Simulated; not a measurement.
# Cr2N2, PBE: a self-consistent calculation at fixed positions

Program: an electronic-structure code (development build), plane waves with its own PAW datasets. The cell is a known structure type with other elements put in, at an estimated volume. It was generated, and needn't be a real material.

## Input

Lengths are in Å, energies in eV and positions fractional. Keys for the starting density, mixing and convergence are left out.

```yaml
crystal:
  lattice:
    - [0.0, 2.038158, 2.038158]
    - [2.038158, 0.0, 2.038158]
    - [4.076316, 4.076316, 0.0]
  atoms:
    - { symbol: Cr, position: [0.0, 0.0, 0.0], spin: 2.5, spin_axis: [0.34002, -0.25918, 0.904] }
    - { symbol: "N", position: [0.5, 0.5, 0.25] }
    - { symbol: Cr, position: [0.0, 0.0, 0.5], spin: 2.5, spin_axis: [-0.93854, -0.03279, 0.34361] }
    - { symbol: "N", position: [0.5, 0.5, 0.75] }
kpoints:
  mp_grid: { grid: [8, 8, 4], shift: [0.0, 0.0, 0.5] }
magnetization:
  noncollinear: true
  spin_orbit: false
scf:
  occupations: { method: fermi_dirac }
hamiltonian:
  pseudopotentials: { kind: paw }
  xc: pbe
basis:
  ecutwfc: 420
```

## Result

The moments were held by a constraint that the input above leaves out: spin_locking {"lock_directions": true}.

- Free energy: -7525.0046 eV per cell, -1881.2512 eV per atom (its zero depends on the PAW datasets)
- Energy extrapolated to zero smearing: -7524.9646 eV per cell
- Valence electrons: 38
- k-points at the start of the run: 30
- Spin: spinor wavefunctions
- Total spin moment of the cell: about (-1.4, -0.7, 2.9) μB

Electrons near each atom are the smooth valence density's integral over a sphere (radii in Å: Cr 1.40, N 1.02). The spheres may overlap, only waves up to 11 Å⁻¹ are summed, and the values aren't ionic charges. The spin moments are the program's own, under a smooth weight round each atom that overlaps its neighbours', so an atom can show some of a neighbour's spin and they needn't add up to the total.

| Atom | Electrons | Spin moment (x, y, z), μB |
|---|---|---|
| Cr 1 | 14.29 | 0.72, -0.56, 1.94 |
| N 2 | 5.09 | -0.14, -0.07, 0.29 |
| Cr 3 | 14.29 | -2.01, -0.07, 0.74 |
| N 4 | 5.09 | -0.14, -0.07, 0.29 |

Long-wave Fourier components of the smooth valence density, as its integral over the cell times exp(-iG·r), in electrons:

| h k l | d, Å | Re | Im |
|---|---|---|---|
| 0 0 2 | 2.353 | 10.3 | 0.00 |
| 0 1 0 | 2.353 | 10.2 | 0.00 |
| 1 0 0 | 2.353 | 10.2 | 0.00 |
| 1 1 2 | 2.353 | 10.2 | 0.00 |
| 0 1 2 | 2.038 | 17.8 | 0.00 |
| 1 0 2 | 2.038 | 17.8 | 0.00 |
| 1 1 0 | 2.038 | 17.8 | 0.00 |
| 0 1 -2 | 1.441 | 10.2 | 0.00 |
| 1 0 -2 | 1.441 | 10.2 | 0.00 |
| 1 1 4 | 1.441 | 10.2 | 0.00 |
| 1 2 2 | 1.441 | 10.2 | 0.00 |
| 1 -1 0 | 1.441 | 10.2 | 0.00 |
| 2 1 2 | 1.441 | 10.2 | 0.00 |
| 0 1 4 | 1.229 | 5.02 | 0.00 |
